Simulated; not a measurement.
# V4Co4Si4, a composed functional: a self-consistent calculation at fixed positions

Program: an electronic-structure code (development build), plane waves with its own PAW datasets. The cell is disordered. It was generated, and needn't be a real material.

## Input

Lengths are in Å, energies in eV and positions fractional. Keys for the starting density, mixing and convergence are left out.

```yaml
crystal:
  lattice:
    - [5.52667, 0.639002, 1.403382]
    - [1.558661, 5.143614, 0.165083]
    - [-0.154408, -0.614606, 5.368187]
  atoms:
    - { symbol: V, position: [0.678298, 0.113215, 0.772173] }
    - { symbol: V, position: [0.229044, 0.259526, 0.098465] }
    - { symbol: V, position: [0.595935, 0.645657, 0.789881] }
    - { symbol: V, position: [0.259217, 0.482607, 0.701157] }
    - { symbol: Co, position: [0.996619, 0.297587, 0.531875] }
    - { symbol: Co, position: [0.852608, 0.763821, 0.022194] }
    - { symbol: Co, position: [0.794679, 0.156155, 0.268365] }
    - { symbol: Co, position: [0.107512, 0.84929, 0.479639] }
    - { symbol: Si, position: [0.350574, 0.019097, 0.626179] }
    - { symbol: Si, position: [0.535717, 0.616292, 0.250459] }
    - { symbol: Si, position: [0.828576, 0.69139, 0.40829] }
    - { symbol: Si, position: [0.193677, 0.809879, 0.071308] }
kpoints:
  mp_grid: { grid: [4, 4, 4], shift: [0.5, 0.5, 0.5] }
magnetization:
  spin_polarized: false
scf:
  occupations: { method: fermi_dirac }
  lower_state_search: "off"
hamiltonian:
  pseudopotentials: { kind: paw }
  xc: { exchange: r2scan, correlation: pbe }
basis:
  ecutwfc: 500
```

## Result

- Free energy: -34742.5795 eV per cell, -2895.2150 eV per atom (its zero depends on the PAW datasets)
- Energy extrapolated to zero smearing: -34742.3911 eV per cell
- Valence electrons: 136
- k-points at the start of the run: 32
- Spin: not polarised

Electrons near each atom are the smooth valence density's integral over a sphere (radii in Å: V 1.40, Co 1.39, Si 1.40). The spheres may overlap, only waves up to 11 Å⁻¹ are summed, and the values aren't ionic charges.

| Atom | Electrons |
|---|---|
| V 1 | 12.50 |
| V 2 | 12.20 |
| V 3 | 12.95 |
| V 4 | 12.72 |
| Co 5 | 17.67 |
| Co 6 | 17.60 |
| Co 7 | 17.11 |
| Co 8 | 17.88 |
| Si 9 | 4.29 |
| Si 10 | 4.06 |
| Si 11 | 4.59 |
| Si 12 | 4.55 |

Long-wave Fourier components of the smooth valence density, as the integral over the cell of the density times exp(-iG·r), in electrons:

| h k l | d, Å | Re | Im |
|---|---|---|---|
| 0 0 1 | 5.202 | -8.49 | 6.25 |
| 1 0 0 | 5.096 | 25.5 | 10.2 |
| 0 1 0 | 4.859 | 4.89 | -4.04 |
| 1 1 0 | 4.620 | 5.31 | 10.2 |
| 1 0 1 | 4.227 | -12.7 | -3.54 |
| 0 1 -1 | 3.932 | 6.25 | 25.4 |
| 1 1 1 | 3.560 | -25.4 | 6.18 |
| 1 1 -1 | 3.358 | -23.0 | 21.3 |
| 0 1 1 | 3.263 | -9.93 | -3.56 |
| 1 0 -1 | 3.245 | -21.4 | 28.7 |
| 1 -1 0 | 2.950 | 8.04 | 15.9 |
| 1 -1 1 | 2.915 | 14.5 | -4.83 |
| 2 1 0 | 2.791 | -2.17 | 6.09 |
| 1 2 0 | 2.673 | 8.01 | 11.8 |

This state isn't known to be the ground state. Spin polarisation was switched off, and a magnetic state may lie much lower.
